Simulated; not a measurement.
# Sn4, a composed functional: a self-consistent calculation at fixed positions

Program: an electronic-structure code (development build), plane waves with its own PAW datasets. The cell is disordered. It was generated, and needn't be a real material.

## Input

Lengths are in Å, energies in eV and positions fractional. Keys for the starting density, mixing and convergence are left out.

```yaml
crystal:
  lattice:
    - [4.301197, -0.058632, -0.033381]
    - [0.818176, 4.182696, 0.476728]
    - [0.455367, -0.036578, 3.973421]
  atoms:
    - { symbol: Sn, position: [0.574088, 0.238855, 0.069897] }
    - { symbol: Sn, position: [0.986937, 0.116401, 0.538897] }
    - { symbol: Sn, position: [0.98829, 0.675008, 0.06875] }
    - { symbol: Sn, position: [0.491725, 0.657463, 0.524304] }
kpoints:
  mp_grid: { grid: [4, 4, 5], shift: [0.0, 0.5, 0.5] }
magnetization:
  spin_polarized: false
scf:
  occupations: { method: fermi_dirac }
  lower_state_search: "off"
hamiltonian:
  pseudopotentials: { kind: paw }
  xc: { exchange: slater, correlation: lyp }
basis:
  ecutwfc: 420
```

## Result

- Free energy: -23270.6071 eV per cell, -5817.6518 eV per atom (its zero depends on the PAW datasets)
- Energy extrapolated to zero smearing: -23270.5783 eV per cell
- Valence electrons: 56
- k-points at the start of the run: 40
- Spin: not polarised

Electrons near each atom are the smooth valence density's integral over a sphere (radii in Å: Sn 1.40). The spheres may overlap, only waves up to 11 Å⁻¹ are summed, and the values aren't ionic charges.

| Atom | Electrons |
|---|---|
| Sn 1 | 12.84 |
| Sn 2 | 12.80 |
| Sn 3 | 12.79 |
| Sn 4 | 12.79 |

Long-wave Fourier components of the smooth valence density, as its integral over the cell times exp(-iG·r), in electrons:

| h k l | d, Å | Re | Im |
|---|---|---|---|
| 1 0 0 | 4.218 | 1.05 | 5.71 |
| 0 1 0 | 4.197 | -1.95 | 0.62 |
| 0 0 1 | 3.954 | -1.45 | -4.48 |
| 1 1 0 | 3.257 | 10.9 | 3.20 |
| 0 1 1 | 3.045 | -4.50 | -0.12 |
| 1 0 1 | 3.018 | 2.69 | 4.07 |
| 1 0 -1 | 2.768 | -0.71 | 2.98 |
| 1 -1 0 | 2.756 | 2.23 | -1.47 |
| 0 1 -1 | 2.736 | -3.83 | -3.96 |
| 1 1 1 | 2.722 | -3.43 | 24.8 |
| 1 1 -1 | 2.348 | -15.9 | 16.9 |
| 1 -1 -1 | 2.275 | -5.63 | -23.2 |
| 1 -1 1 | 2.247 | -18.3 | -15.4 |
| 2 0 0 | 2.109 | 19.8 | -2.15 |

This state isn't known to be the ground state.
